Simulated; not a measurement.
# BaYb2NiO5, PBE: a self-consistent calculation at fixed positions

Program: an electronic-structure code (development build), plane waves with its own PAW datasets. The cell is a slab in vacuum. It was generated, and needn't be a real material.

## Input

Lengths are in Å, energies in eV and positions fractional. Keys for the starting density, mixing and convergence are left out.

```yaml
crystal:
  lattice:
    - [3.726238, 0.0, 0.0]
    - [1.906129, -6.137167, 0.0]
    - [0.0, 0.0, 14.247657]
  atoms:
    - { symbol: Ba, position: [0.565501, 0.915678, 0.088397] }
    - { symbol: Yb, position: [0.516904, 0.006763, 0.3094] }
    - { symbol: Yb, position: [0.798008, 0.345204, 0.184981] }
    - { symbol: Ni, position: [0.116754, 0.707281, 0.257167] }
    - { symbol: O, position: [0.860053, 0.243139, 0.020577] }
    - { symbol: O, position: [0.001583, 0.031654, 0.218872] }
    - { symbol: O, position: [0.261494, 0.569467, 0.121378] }
    - { symbol: O, position: [0.379274, 0.350258, 0.303835] }
    - { symbol: O, position: [0.65252, 0.678826, 0.249731] }
kpoints:
  mp_grid: { grid: [5, 3, 1], shift: [0.0, 0.0, 0.0] }
magnetization:
  spin_polarized: false
scf:
  occupations: { method: fermi_dirac }
  lower_state_search: "off"
hamiltonian:
  pseudopotentials: { kind: paw }
  xc: pbe
basis:
  ecutwfc: 420
```

## Result

- Free energy: -42218.4050 eV per cell, -4690.9339 eV per atom (its zero depends on the PAW datasets)
- Energy extrapolated to zero smearing: -42218.1439 eV per cell
- Valence electrons: 106
- k-points at the start of the run: 8
- Spin: not polarised

Electrons near each atom are the smooth valence density's integral over a sphere (radii in Å: Ba 1.40, Yb 1.40, Ni 1.38, O 0.95). The spheres may overlap, only waves up to 11 Å⁻¹ are summed, and the values aren't ionic charges.

| Atom | Electrons |
|---|---|
| Ba 1 | 7.41 |
| Yb 2 | 22.41 |
| Yb 3 | 22.35 |
| Ni 4 | 18.17 |
| O 5 | 5.38 |
| O 6 | 5.78 |
| O 7 | 5.52 |
| O 8 | 5.59 |
| O 9 | 5.77 |

Long-wave Fourier components of the smooth valence density, as its integral over the cell times exp(-iG·r), in electrons:

| h k l | d, Å | Re | Im |
|---|---|---|---|
| 0 0 1 | 14.248 | 17.5 | -88.3 |
| 0 0 2 | 7.124 | -54.3 | -12.5 |
| 0 1 0 | 6.137 | 5.72 | -3.04 |
| 0 1 1 | 5.636 | -6.68 | -10.8 |
| 0 1 -1 | 5.636 | -9.74 | -3.22 |
| 0 0 3 | 4.749 | 4.01 | 31.8 |
| 0 1 2 | 4.650 | -7.38 | 9.58 |
| 0 1 -2 | 4.650 | 5.80 | -24.9 |
| 0 1 3 | 3.756 | 15.3 | 6.52 |
| 0 1 -3 | 3.756 | 31.2 | 5.62 |
| 1 1 0 | 3.572 | 3.67 | 2.03 |
| 0 0 4 | 3.562 | 20.6 | -10.8 |
| 1 0 0 | 3.559 | -4.50 | 10.6 |
| 1 1 1 | 3.465 | 17.8 | -11.0 |

This state isn't known to be the ground state.
